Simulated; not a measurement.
# Te4Au2Cl2, PBE: a self-consistent calculation at fixed positions

Program: an electronic-structure code (development build), plane waves with its own PAW datasets. The cell is strained, with displaced atoms. It was generated, and needn't be a real material.

## Input

Lengths are in Å, energies in eV and positions fractional. Keys for the starting density, mixing and convergence are left out.

```yaml
crystal:
  lattice:
    - [3.888815, 0.004032, 0.033194]
    - [1.938456, -5.79831, 0.029675]
    - [-0.072441, 0.019336, -8.657757]
  atoms:
    - { symbol: Te, position: [0.688323, 0.759675, 0.943596] }
    - { symbol: Te, position: [0.410902, 0.209287, 0.445231] }
    - { symbol: Te, position: [0.391003, 0.199155, 0.053543] }
    - { symbol: Te, position: [0.539654, 0.800875, 0.574712] }
    - { symbol: Au, position: [0.050363, 0.819386, 0.737668] }
    - { symbol: Au, position: [0.893607, 0.185953, 0.242128] }
    - { symbol: Cl, position: [0.829111, 0.347867, 0.800045] }
    - { symbol: Cl, position: [0.214876, 0.651588, 0.276298] }
kpoints:
  mp_grid: { grid: [5, 3, 2], shift: [0.5, 0.5, 0.0] }
magnetization:
  spin_polarized: false
scf:
  occupations: { method: fermi_dirac }
  lower_state_search: "off"
hamiltonian:
  pseudopotentials: { kind: paw }
  xc: pbe
basis:
  ecutwfc: 420
```

## Result

- Free energy: -56376.7100 eV per cell, -7047.0888 eV per atom (its zero depends on the PAW datasets)
- Energy extrapolated to zero smearing: -56376.6983 eV per cell
- Valence electrons: 116
- k-points at the start of the run: 16
- Spin: not polarised

Electrons near each atom are the smooth valence density's integral over a sphere (radii in Å: Te 1.40, Au 1.40, Cl 1.28). The spheres may overlap, only waves up to 11 Å⁻¹ are summed, and the values aren't ionic charges.

| Atom | Electrons |
|---|---|
| Te 1 | 14.22 |
| Te 2 | 14.19 |
| Te 3 | 14.22 |
| Te 4 | 14.43 |
| Au 5 | 18.35 |
| Au 6 | 18.11 |
| Cl 7 | 6.21 |
| Cl 8 | 6.17 |

Long-wave Fourier components of the smooth valence density, as its integral over the cell times exp(-iG·r), in electrons:

| h k l | d, Å | Re | Im |
|---|---|---|---|
| 0 0 1 | 8.657 | 1.15 | 1.63 |
| 0 1 0 | 5.800 | 19.2 | 0.18 |
| 0 1 -1 | 4.829 | 34.8 | -2.86 |
| 0 1 1 | 4.809 | -40.1 | -2.31 |
| 0 0 2 | 4.328 | -3.63 | -0.88 |
| 1 0 0 | 3.689 | -5.68 | 3.85 |
| 1 1 0 | 3.684 | -7.15 | 3.39 |
| 0 1 -2 | 3.477 | -2.23 | 4.15 |
| 0 1 2 | 3.462 | 3.71 | -8.16 |
| 1 0 -1 | 3.412 | 9.74 | 5.36 |
| 1 1 -1 | 3.412 | -5.51 | 4.57 |
| 1 0 1 | 3.376 | 2.11 | 10.8 |
| 1 1 1 | 3.369 | -5.08 | -3.43 |
| 0 2 0 | 2.900 | -48.9 | -2.82 |

This state isn't known to be the ground state.
